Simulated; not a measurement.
# B2O6Li2Cd2, a composed functional: a self-consistent calculation at fixed positions

Program: an electronic-structure code (development build), plane waves with its own PAW datasets. The cell is strained, with displaced atoms. It was generated, and needn't be a real material.

## Input

Lengths are in Å, energies in eV and positions fractional. Keys for the starting density, mixing and convergence are left out.

```yaml
crystal:
  lattice:
    - [1.943673, 3.980598, 2.59457]
    - [5.98178, 0.00461, -0.00741]
    - [-0.025831, 0.128664, -5.195024]
  atoms:
    - { symbol: B, position: [0.181102, 0.691655, 0.936102] }
    - { symbol: B, position: [0.828292, 0.280174, 0.074664] }
    - { symbol: O, position: [0.364293, 0.835657, 0.842429] }
    - { symbol: O, position: [0.646637, 0.160032, 0.133338] }
    - { symbol: O, position: [0.246598, 0.684924, 0.196624] }
    - { symbol: O, position: [0.731242, 0.289568, 0.777192] }
    - { symbol: Li, position: [0.410708, 0.345895, 0.346506] }
    - { symbol: Li, position: [0.584418, 0.648453, 0.666209] }
    - { symbol: Cd, position: [0.108836, 0.277227, 0.716438] }
    - { symbol: Cd, position: [0.827926, 0.755348, 0.240405] }
    - { symbol: O, position: [0.106375, 0.299408, 0.334638] }
    - { symbol: O, position: [0.973462, 0.682935, 0.718557] }
kpoints:
  mp_grid: { grid: [5, 4, 4], shift: [0.5, 0.0, 0.0] }
magnetization:
  spin_polarized: false
scf:
  occupations: { method: fermi_dirac }
  lower_state_search: "off"
hamiltonian:
  pseudopotentials: { kind: paw }
  xc: { exchange: { rpw86: 0.58, b88: 0.42 }, correlation: lyp }
basis:
  ecutwfc: 420
```

## Result

- Free energy: -20736.0343 eV per cell, -1728.0029 eV per atom (its zero depends on the PAW datasets)
- Energy extrapolated to zero smearing: -20736.0343 eV per cell
- Valence electrons: 88
- k-points at the start of the run: 42
- Spin: not polarised

Electrons near each atom are the smooth valence density's integral over a sphere (radii in Å: B 1.15, O 0.95, Li 1.40, Cd 1.40). The spheres may overlap, only waves up to 11 Å⁻¹ are summed, and the values aren't ionic charges.

| Atom | Electrons |
|---|---|
| B 1 | 6.62 |
| B 2 | 4.63 |
| O 3 | 5.71 |
| O 4 | 5.78 |
| O 5 | 6.06 |
| O 6 | 5.91 |
| Li 7 | 4.61 |
| Li 8 | 3.80 |
| Cd 9 | 19.02 |
| Cd 10 | 18.88 |
| O 11 | 5.89 |
| O 12 | 6.17 |

Long-wave Fourier components of the smooth valence density, as its integral over the cell times exp(-iG·r), in electrons:

| h k l | d, Å | Re | Im |
|---|---|---|---|
| 0 1 0 | 5.396 | -7.98 | -0.30 |
| 0 0 1 | 4.421 | 3.95 | 1.04 |
| 1 0 -1 | 4.322 | -22.1 | -0.47 |
| 1 1 0 | 4.227 | -16.7 | 0.58 |
| 1 0 0 | 4.042 | 19.4 | 1.57 |
| 0 1 1 | 3.871 | 24.3 | 2.97 |
| 1 1 -1 | 3.861 | -13.2 | 0.92 |
| 0 1 -1 | 3.096 | -13.2 | 8.22 |
| 1 -1 -1 | 3.033 | -4.70 | 5.29 |
| 1 2 0 | 2.894 | -12.5 | -0.78 |
| 1 -1 0 | 2.720 | 2.76 | 5.94 |
| 0 2 0 | 2.698 | -43.7 | 2.73 |
| 1 1 1 | 2.607 | 27.3 | 6.19 |
| 1 0 -2 | 2.598 | -21.7 | 0.65 |

This state isn't known to be the ground state.
